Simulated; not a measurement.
# Cu2Ru2S4, r2SCAN: a self-consistent calculation at fixed positions

Program: an electronic-structure code (development build), plane waves with its own PAW datasets. The cell is a known structure type with other elements put in, then strained and with its atoms displaced. It was generated, and needn't be a real material.

## Input

Lengths are in Å, energies in eV and positions fractional. Keys for the starting density, mixing and convergence are left out.

```yaml
crystal:
  lattice:
    - [0.03121, 5.332608, -0.034503]
    - [5.221692, 0.03121, -0.005949]
    - [2.632311, 2.715895, -5.267032]
  atoms:
    - { symbol: Cu, position: [0.950515, 0.963426, 0.019469] }
    - { symbol: Cu, position: [0.756552, 0.242375, 0.479863] }
    - { symbol: Ru, position: [0.490656, 0.511045, 0.040051] }
    - { symbol: Ru, position: [0.251042, 0.755948, 0.488704] }
    - { symbol: S, position: [0.383489, 0.381773, 0.730032] }
    - { symbol: S, position: [0.60768, 0.113103, 0.25138] }
    - { symbol: S, position: [0.931016, 0.874919, 0.681513] }
    - { symbol: S, position: [0.162108, 0.581226, 0.265289] }
kpoints:
  mp_grid: { grid: [4, 4, 4], shift: [0.5, 0.0, 0.5] }
magnetization:
  spin_polarized: false
scf:
  occupations: { method: fermi_dirac }
  lower_state_search: "off"
hamiltonian:
  pseudopotentials: { kind: paw }
  xc: r2scan
basis:
  ecutwfc: 500
```

## Result

- Free energy: -28666.1942 eV per cell, -3583.2743 eV per atom (its zero depends on the PAW datasets)
- Energy extrapolated to zero smearing: -28666.1129 eV per cell
- Valence electrons: 94
- k-points at the start of the run: 32
- Spin: not polarised

Electrons near each atom are the smooth valence density's integral over a sphere (radii in Å: Cu 1.40, Ru 1.40, S 1.32). The spheres may overlap, only waves up to 11 Å⁻¹ are summed, and the values aren't ionic charges.

| Atom | Electrons |
|---|---|
| Cu 1 | 18.44 |
| Cu 2 | 18.78 |
| Ru 3 | 15.68 |
| Ru 4 | 16.05 |
| S 5 | 5.40 |
| S 6 | 5.82 |
| S 7 | 6.11 |
| S 8 | 6.33 |

Long-wave Fourier components of the smooth valence density, as its integral over the cell times exp(-iG·r), in electrons:

| h k l | d, Å | Re | Im |
|---|---|---|---|
| 0 0 1 | 5.247 | -3.31 | -8.95 |
| 1 0 1 | 4.779 | 3.40 | 3.05 |
| 1 0 0 | 4.729 | 3.42 | 6.35 |
| 0 1 1 | 4.679 | 0.98 | 8.61 |
| 0 1 0 | 4.671 | 4.30 | 0.04 |
| 1 1 1 | 3.753 | -1.68 | 1.11 |
| 1 -1 0 | 3.709 | 0.24 | 4.14 |
| 1 1 2 | 3.068 | 48.3 | -6.16 |
| 1 -1 1 | 3.039 | 49.6 | 9.90 |
| 1 1 0 | 3.037 | 47.2 | 17.5 |
| 1 -1 -1 | 3.018 | 44.1 | -6.28 |
| 1 0 2 | 2.942 | 5.85 | 10.3 |
| 0 1 2 | 2.909 | 11.4 | 0.21 |
| 1 0 -1 | 2.907 | 1.48 | -2.69 |

This state isn't known to be the ground state.
